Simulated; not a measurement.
# B2Be4O6F2, r2SCAN: a self-consistent calculation at fixed positions

Program: an electronic-structure code (development build), plane waves with its own PAW datasets. The cell is a known structure type with other elements put in, at an estimated volume, with no exact symmetry. It was generated, and needn't be a real material.

## Input

Lengths are in Å, energies in eV and positions fractional. Keys for the starting density, mixing and convergence are left out.

```yaml
crystal:
  lattice:
    - [4.46790629, 0.01576403, -0.04069828]
    - [-2.22030167, 3.87046391, -0.02361209]
    - [-2.30560978, 1.18984976, 8.40187669]
  atoms:
    - { symbol: B, position: [0.77214, 0.284134, 0.243527] }
    - { symbol: B, position: [0.295713, 0.763546, 0.737877] }
    - { symbol: Be, position: [0.405643, 0.555718, 0.278192] }
    - { symbol: Be, position: [0.041438, 0.896143, 0.202229] }
    - { symbol: Be, position: [0.500622, 0.395978, 0.678704] }
    - { symbol: Be, position: [0.968141, 0.102326, 0.801646] }
    - { symbol: O, position: [0.070163, 0.267038, 0.272604] }
    - { symbol: O, position: [0.768092, 0.539891, 0.259925] }
    - { symbol: O, position: [0.45764, 0.951946, 0.269216] }
    - { symbol: O, position: [0.933484, 0.774571, 0.768509] }
    - { symbol: O, position: [0.242592, 0.459443, 0.7395] }
    - { symbol: O, position: [0.534158, 0.05956, 0.730896] }
    - { symbol: F, position: [0.494662, 0.491269, 0.522599] }
    - { symbol: F, position: [0.966273, 0.967434, 0.001276] }
kpoints:
  mp_grid: { grid: [5, 5, 2], shift: [0.0, 0.0, 0.5] }
magnetization:
  spin_polarized: false
scf:
  occupations: { method: fermi_dirac }
  lower_state_search: "off"
hamiltonian:
  pseudopotentials: { kind: paw }
  xc: r2scan
basis:
  ecutwfc: 500
```

## Result

- Free energy: -5731.8428 eV per cell, -409.4173 eV per atom (its zero depends on the PAW datasets)
- Energy extrapolated to zero smearing: -5731.8428 eV per cell
- Valence electrons: 64
- k-points at the start of the run: 25
- Spin: not polarised

Electrons near each atom are the smooth valence density's integral over a sphere (radii in Å: B 1.15, Be 1.31, O 0.95, F 0.96). The spheres may overlap, only waves up to 11 Å⁻¹ are summed, and the values aren't ionic charges.

| Atom | Electrons |
|---|---|
| B 1 | 6.13 |
| B 2 | 5.78 |
| Be 3 | 4.41 |
| Be 4 | 4.00 |
| Be 5 | 6.36 |
| Be 6 | 4.73 |
| O 7 | 6.12 |
| O 8 | 6.23 |
| O 9 | 5.92 |
| O 10 | 5.84 |
| O 11 | 6.19 |
| O 12 | 6.17 |
| F 13 | 6.88 |
| F 14 | 6.78 |

Long-wave Fourier components of the smooth valence density, as the integral over the cell of the density times exp(-iG·r), in electrons:

| h k l | d, Å | Re | Im |
|---|---|---|---|
| 0 0 1 | 8.393 | -2.38 | 0.98 |
| 0 0 2 | 4.197 | -24.9 | 0.09 |
| 0 1 0 | 3.845 | -0.39 | 0.44 |
| 1 0 0 | 3.821 | -0.04 | 0.29 |
| 1 -1 -1 | 3.818 | 1.61 | -3.57 |
| 1 0 -1 | 3.738 | 8.28 | 4.18 |
| 1 -1 0 | 3.686 | 7.18 | -0.05 |
| 0 1 1 | 3.683 | 6.64 | 3.79 |
| 0 1 -1 | 3.335 | 17.0 | 2.01 |
| 1 -1 -2 | 3.297 | 16.5 | 0.57 |
| 1 0 1 | 3.265 | 18.2 | 0.36 |
| 1 0 -2 | 3.116 | 0.65 | -2.47 |
| 1 -1 1 | 3.057 | 0.80 | 1.46 |
| 0 1 2 | 3.039 | -0.29 | 2.82 |

This state isn't known to be the ground state.
